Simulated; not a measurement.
# Na2H2, a composed functional: a self-consistent calculation at fixed positions

Program: an electronic-structure code (development build), plane waves with its own PAW datasets. The cell is a slab in vacuum. It was generated, and needn't be a real material.

## Input

Lengths are in Å, energies in eV and positions fractional. Keys for the starting density, mixing and convergence are left out.

```yaml
crystal:
  lattice:
    - [3.499108, 0.0, 0.0]
    - [1.747467, -3.057286, 0.0]
    - [0.0, 0.0, 21.09491974]
  atoms:
    - { symbol: Na, position: [0.208501, 0.301596, 0.46652494] }
    - { symbol: Na, position: [0.577834, 0.520784, 0.59705938] }
    - { symbol: H, position: [0.58925, 0.575624, 0.40294062] }
    - { symbol: H, position: [0.979055, 0.911725, 0.53874431] }
kpoints:
  mp_grid: { grid: [6, 6, 1], shift: [0.0, 0.0, 0.0] }
magnetization:
  spin_polarized: false
scf:
  occupations: { method: methfessel_paxton, width: 0.197 }
  lower_state_search: "off"
hamiltonian:
  pseudopotentials: { kind: paw }
  xc: { exchange: pbe, correlation: pbe }
efield:
  axis: 3
  dipole_correction: true
  amplitude: 0.108
basis:
  ecutwfc: 420
```

## Result

- Free energy: -3003.5219 eV per cell, -750.8805 eV per atom (its zero depends on the PAW datasets)
- Energy extrapolated to zero smearing: -3003.5167 eV per cell
- Valence electrons: 20
- k-points at the start of the run: 20
- Spin: not polarised

Electrons near each atom are the smooth valence density's integral over a sphere (radii in Å: Na 1.40, H 0.66). The spheres may overlap, only waves up to 11 Å⁻¹ are summed, and the values aren't ionic charges.

| Atom | Electrons |
|---|---|
| Na 1 | 8.25 |
| Na 2 | 8.25 |
| H 3 | 0.54 |
| H 4 | 0.61 |

Long-wave Fourier components of the smooth valence density, as its integral over the cell times exp(-iG·r), in electrons:

| h k l | d, Å | Re | Im |
|---|---|---|---|
| 0 0 1 | 21.095 | -17.8 | 2.84 |
| 0 0 2 | 10.547 | 12.1 | -4.02 |
| 0 0 3 | 7.032 | -5.07 | 2.79 |
| 0 0 4 | 5.274 | -0.91 | 0.56 |
| 0 0 5 | 4.219 | 4.30 | -4.94 |
| 0 0 6 | 3.516 | -4.70 | 8.94 |
| 0 1 0 | 3.057 | -8.71 | -4.69 |
| 1 0 0 | 3.038 | -3.96 | -2.81 |
| 1 1 0 | 3.036 | -0.20 | -3.56 |
| 0 1 1 | 3.026 | 5.62 | 1.97 |
| 0 1 -1 | 3.026 | 9.11 | 7.56 |
| 0 0 7 | 3.014 | 2.78 | -11.3 |
| 1 0 1 | 3.007 | -0.09 | 0.14 |
| 1 0 -1 | 3.007 | 5.80 | 6.46 |

This state isn't known to be the ground state.
